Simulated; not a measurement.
# Ge2Ti4O8, PBE +U: a self-consistent calculation at fixed positions

Program: an electronic-structure code (development build), plane waves with its own PAW datasets. The cell is a known structure type with other elements put in, at an estimated volume. It was generated, and needn't be a real material.

## Input

Lengths are in Å, energies in eV and positions fractional. Keys for the starting density, mixing and convergence are left out.

```yaml
crystal:
  lattice:
    - [0.0, 5.81429187, 0.0]
    - [5.08118539, -2.90714644, 0.0]
    - [0.0, 0.0, -4.92445249]
  atoms:
    - { symbol: Ge, position: [0.333, 0.666, 0.1013], spin: 0.0 }
    - { symbol: Ge, position: [0.667, 0.334, 0.8987], spin: 0.0 }
    - { symbol: Ti, position: [0.0, 0.0, 0.0], spin: 1.0 }
    - { symbol: Ti, position: [0.5, 0.0, 0.5], spin: -1.0 }
    - { symbol: Ti, position: [0.5, 0.5, 0.5], spin: 1.0 }
    - { symbol: Ti, position: [0.0, 0.5, 0.5], spin: -1.0 }
    - { symbol: O, position: [0.8194, 0.6388, 0.778], spin: 0.0 }
    - { symbol: O, position: [0.1806, 0.3612, 0.222], spin: 0.0 }
    - { symbol: O, position: [0.3341, 0.6682, 0.7647], spin: 0.0 }
    - { symbol: O, position: [0.6659, 0.3318, 0.2353], spin: 0.0 }
    - { symbol: O, position: [0.3611, 0.1816, 0.7747], spin: 0.0 }
    - { symbol: O, position: [0.1795, 0.8184, 0.2253], spin: 0.0 }
    - { symbol: O, position: [0.6389, 0.8184, 0.2253], spin: 0.0 }
    - { symbol: O, position: [0.8205, 0.1816, 0.7747], spin: 0.0 }
kpoints:
  mp_grid: { grid: [4, 4, 4], shift: [0.0, 0.5, 0.5] }
magnetization:
  spin_polarized: true
scf:
  occupations: { method: fermi_dirac }
hamiltonian:
  pseudopotentials: { kind: paw }
  xc: pbe
  hubbard:
    projectors: all-electron-ortho-atomic
    sites:
      - { species: Ti, l: d, u_eff: 2.3 }
      - { species: O, l: p, u_eff: 3.76 }
basis:
  ecutwfc: 420
```

## Result

- Free energy: -23113.4789 eV per cell, -1650.9628 eV per atom (its zero depends on the PAW datasets)
- Energy extrapolated to zero smearing: -23113.4729 eV per cell
- Valence electrons: 124
- k-points at the start of the run: 32
- Spin: collinear
- Total spin moment of the cell: about 0.0 μB

Electrons near each atom are the smooth valence density's integral over a sphere (radii in Å: Ge 1.40, Ti 1.40, O 0.95). The spheres may overlap, only waves up to 11 Å⁻¹ are summed, and the values aren't ionic charges. The spin moments are the program's own, from other spheres that don't overlap.

| Atom | Electrons | Spin moment, μB |
|---|---|---|
| Ge 1 | 16.61 | 0.00 |
| Ge 2 | 16.61 | 0.00 |
| Ti 3 | 11.10 | 1.31 |
| Ti 4 | 11.53 | -1.26 |
| Ti 5 | 11.51 | 1.16 |
| Ti 6 | 11.50 | -1.16 |
| O 7 | 5.98 | 0.00 |
| O 8 | 5.98 | 0.00 |
| O 9 | 5.99 | 0.00 |
| O 10 | 5.99 | 0.00 |
| O 11 | 5.98 | -0.01 |
| O 12 | 5.98 | -0.01 |
| O 13 | 5.98 | -0.01 |
| O 14 | 5.98 | -0.01 |

Long-wave Fourier components of the smooth valence density, as its integral over the cell times exp(-iG·r), in electrons:

| h k l | d, Å | Re | Im |
|---|---|---|---|
| 0 1 0 | 5.081 | -15.1 | 0.00 |
| 1 -1 0 | 5.047 | -14.9 | 0.00 |
| 1 0 0 | 5.047 | -15.0 | 0.00 |
| 0 0 1 | 4.925 | 5.65 | 0.00 |
| 0 1 1 | 3.536 | 20.2 | 0.00 |
| 0 1 -1 | 3.536 | -4.48 | 0.00 |
| 1 -1 1 | 3.525 | 20.6 | 0.00 |
| 1 -1 -1 | 3.525 | -4.21 | 0.00 |
| 1 0 1 | 3.525 | -4.15 | 0.00 |
| 1 0 -1 | 3.525 | 20.5 | 0.00 |
| 1 -2 0 | 2.927 | 19.5 | 0.00 |
| 1 1 0 | 2.927 | 19.5 | 0.00 |
| 2 -1 0 | 2.907 | 19.3 | 0.00 |
| 0 2 0 | 2.541 | 1.07 | 0.00 |

This state isn't known to be the ground state.
